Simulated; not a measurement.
# C4O8H4, r2SCAN: a self-consistent calculation at fixed positions

Program: an electronic-structure code (development build), plane waves with its own PAW datasets. The cell is strained, with displaced atoms. It was generated, and needn't be a real material.

## Input

Lengths are in Å, energies in eV and positions fractional. Keys for the starting density, mixing and convergence are left out.

```yaml
crystal:
  lattice:
    - [5.265766, 0.01208, -0.047484]
    - [0.01388, 6.161651, 0.005943]
    - [-2.401355, -0.000553, 4.947374]
  atoms:
    - { symbol: C, position: [0.145194, 0.98956, 0.000283] }
    - { symbol: C, position: [0.850294, 0.492809, 0.500803] }
    - { symbol: C, position: [0.849898, 0.015366, 0.994722] }
    - { symbol: C, position: [0.151081, 0.512089, 0.502029] }
    - { symbol: O, position: [0.171228, 0.098818, 0.830713] }
    - { symbol: O, position: [0.830122, 0.603265, 0.673376] }
    - { symbol: O, position: [0.833179, 0.896539, 0.172547] }
    - { symbol: O, position: [0.170991, 0.401725, 0.327954] }
    - { symbol: O, position: [0.320311, 0.878555, 0.199005] }
    - { symbol: O, position: [0.681656, 0.378851, 0.298126] }
    - { symbol: O, position: [0.681053, 0.119033, 0.795863] }
    - { symbol: O, position: [0.316838, 0.618717, 0.693883] }
    - { symbol: H, position: [0.43197, 0.118395, 0.80835] }
    - { symbol: H, position: [0.564683, 0.619616, 0.691407] }
    - { symbol: H, position: [0.569875, 0.877747, 0.190914] }
    - { symbol: H, position: [0.433022, 0.38092, 0.309048] }
kpoints:
  mp_grid: { grid: [4, 3, 4], shift: [0.5, 0.0, 0.5] }
magnetization:
  spin_polarized: false
scf:
  occupations: { method: fermi_dirac, width: 0.0601 }
  lower_state_search: "off"
hamiltonian:
  pseudopotentials: { kind: paw }
  xc: r2scan
basis:
  ecutwfc: 500
```

## Result

- Free energy: -5611.9934 eV per cell, -350.7496 eV per atom (its zero depends on the PAW datasets)
- Energy extrapolated to zero smearing: -5611.9934 eV per cell
- Valence electrons: 68
- k-points at the start of the run: 24
- Spin: not polarised

Electrons near each atom are the smooth valence density's integral over a sphere (radii in Å: C 1.06, O 0.95, H 0.66). The spheres may overlap, only waves up to 11 Å⁻¹ are summed, and the values aren't ionic charges.

| Atom | Electrons |
|---|---|
| C 1 | 5.77 |
| C 2 | 5.65 |
| C 3 | 5.69 |
| C 4 | 5.89 |
| O 5 | 6.05 |
| O 6 | 6.03 |
| O 7 | 5.96 |
| O 8 | 6.03 |
| O 9 | 5.95 |
| O 10 | 5.92 |
| O 11 | 6.00 |
| O 12 | 6.04 |
| H 13 | 0.54 |
| H 14 | 0.56 |
| H 15 | 0.55 |
| H 16 | 0.56 |

Long-wave Fourier components of the smooth valence density, as its integral over the cell times exp(-iG·r), in electrons:

| h k l | d, Å | Re | Im |
|---|---|---|---|
| 0 1 0 | 6.162 | -0.05 | 0.30 |
| 0 0 1 | 4.926 | -0.14 | 0.02 |
| 1 0 0 | 4.716 | 6.04 | -0.07 |
| 1 0 -1 | 4.570 | 0.37 | 0.01 |
| 0 1 1 | 3.851 | 23.1 | 0.06 |
| 0 1 -1 | 3.844 | 22.9 | -0.42 |
| 1 1 0 | 3.754 | 2.16 | 0.34 |
| 1 -1 0 | 3.736 | -2.05 | -0.04 |
| 1 1 -1 | 3.676 | 6.68 | -0.34 |
| 1 -1 -1 | 3.665 | 6.80 | -0.34 |
| 0 2 0 | 3.081 | 15.1 | -0.24 |
| 1 0 1 | 2.834 | 0.05 | 0.13 |
| 1 0 -2 | 2.740 | 3.14 | -0.69 |
| 2 0 -1 | 2.631 | 0.15 | 0.16 |

This state isn't known to be the ground state.
